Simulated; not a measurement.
# HgPd, r2SCAN: a self-consistent calculation at fixed positions

Program: an electronic-structure code (development build), plane waves with its own PAW datasets. The cell is a known structure type with other elements put in, at an estimated volume. It was generated, and needn't be a real material.

## Input

Lengths are in Å, energies in eV and positions fractional. Keys for the starting density, mixing and convergence are left out.

```yaml
crystal:
  lattice:
    - [0.0, 2.80599337, 2.80599337]
    - [2.80599337, 0.0, 2.80599337]
    - [2.80599337, 2.80599337, 0.0]
  atoms:
    - { symbol: Hg, position: [0.0, 0.0, 0.0] }
    - { symbol: Pd, position: [0.25, 0.25, 0.25] }
kpoints:
  mp_grid: { grid: [6, 6, 6], shift: [0.0, 0.0, 0.0] }
magnetization:
  spin_polarized: false
scf:
  occupations: { method: fermi_dirac, width: 0.1275 }
  lower_state_search: "off"
hamiltonian:
  pseudopotentials: { kind: paw }
  xc: r2scan
basis:
  ecutwfc: 500
```

## Result

- Free energy: -20811.8351 eV per cell, -10405.9176 eV per atom (its zero depends on the PAW datasets)
- Energy extrapolated to zero smearing: -20811.8138 eV per cell
- Valence electrons: 38
- k-points at the start of the run: 16
- Spin: not polarised

Electrons near each atom are the smooth valence density's integral over a sphere (radii in Å: Hg 1.40, Pd 1.40). The spheres may overlap, only waves up to 11 Å⁻¹ are summed, and the values aren't ionic charges.

| Atom | Electrons |
|---|---|
| Hg 1 | 18.99 |
| Pd 2 | 17.65 |

Long-wave Fourier components of the smooth valence density, as its integral over the cell times exp(-iG·r), in electrons:

| h k l | d, Å | Re | Im |
|---|---|---|---|
| 0 0 1 | 3.240 | 13.3 | -12.4 |
| 0 1 0 | 3.240 | 13.3 | -12.4 |
| 1 0 0 | 3.240 | 13.3 | -12.4 |
| 1 1 1 | 3.240 | 13.3 | 12.4 |
| 0 1 1 | 2.806 | 0.72 | 0.00 |
| 1 0 1 | 2.806 | 0.72 | 0.00 |
| 1 1 0 | 2.806 | 0.72 | 0.00 |
| 1 2 1 | 1.984 | 15.1 | 0.00 |
| 2 1 1 | 1.984 | 15.1 | 0.00 |
| 0 1 -1 | 1.984 | 15.1 | 0.00 |
| 1 0 -1 | 1.984 | 15.1 | 0.00 |
| 1 1 2 | 1.984 | 15.1 | 0.00 |
| 1 -1 0 | 1.984 | 15.1 | 0.00 |
| 0 1 2 | 1.692 | 5.70 | 5.56 |

This state isn't known to be the ground state.
